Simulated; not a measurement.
# Br3Cd2, a composed functional: a self-consistent calculation at fixed positions

Program: an electronic-structure code (development build), plane waves with its own PAW datasets. The cell is a crystal's, with a point defect. It was generated, and needn't be a real material.

## Input

Lengths are in Å, energies in eV and positions fractional. Keys for the starting density, mixing and convergence are left out.

```yaml
crystal:
  lattice:
    - [1.901766, 3.450929, -0.016929]
    - [-1.933239, 3.4691, 0.013839]
    - [-0.096983, -0.005625, 12.38051]
  atoms:
    - { symbol: Br, position: [0.337726, 0.354078, 0.968639] }
    - { symbol: Cd, position: [0.315184, 0.250486, 0.403454] }
    - { symbol: Cd, position: [0.735286, 0.590528, 0.863797] }
    - { symbol: Br, position: [0.953142, 0.961956, 0.228339] }
    - { symbol: Br, position: [0.007068, 0.977945, 0.754446] }
kpoints:
  mp_grid: { grid: [5, 5, 2], shift: [0.0, 0.5, 0.0] }
magnetization:
  spin_polarized: false
scf:
  occupations: { method: fermi_dirac }
  lower_state_search: "off"
hamiltonian:
  pseudopotentials: { kind: paw }
  xc: { exchange: { rpbe: 0.26, rpw86: 0.74 }, correlation: pbe }
basis:
  ecutwfc: 420
```

## Result

- Free energy: -25015.7227 eV per cell, -5003.1445 eV per atom (its zero depends on the PAW datasets)
- Energy extrapolated to zero smearing: -25015.6916 eV per cell
- Valence electrons: 61
- k-points at the start of the run: 26
- Spin: not polarised

Electrons near each atom are the smooth valence density's integral over a sphere (radii in Å: Br 1.40, Cd 1.40). The spheres may overlap, only waves up to 11 Å⁻¹ are summed, and the values aren't ionic charges.

| Atom | Electrons |
|---|---|
| Br 1 | 6.25 |
| Cd 2 | 18.44 |
| Cd 3 | 18.92 |
| Br 4 | 5.94 |
| Br 5 | 6.21 |

Long-wave Fourier components of the smooth valence density, as its integral over the cell times exp(-iG·r), in electrons:

| h k l | d, Å | Re | Im |
|---|---|---|---|
| 0 0 1 | 12.379 | 4.41 | 4.89 |
| 0 0 2 | 6.190 | -2.29 | 35.3 |
| 0 0 3 | 4.126 | -7.88 | -4.55 |
| 1 1 0 | 3.460 | -14.7 | -1.58 |
| 0 1 0 | 3.367 | -7.49 | -8.10 |
| 1 0 0 | 3.341 | -2.12 | -0.97 |
| 1 1 -1 | 3.333 | -7.90 | -12.5 |
| 1 1 1 | 3.331 | 19.4 | -6.87 |
| 0 1 1 | 3.260 | -22.2 | 4.92 |
| 0 1 -1 | 3.238 | 3.69 | 23.3 |
| 1 0 -1 | 3.237 | 18.9 | 15.1 |
| 1 0 1 | 3.214 | -13.7 | 19.2 |
| 0 0 4 | 3.095 | -15.8 | 8.51 |
| 1 1 -2 | 3.021 | -15.8 | 23.0 |

This state isn't known to be the ground state.
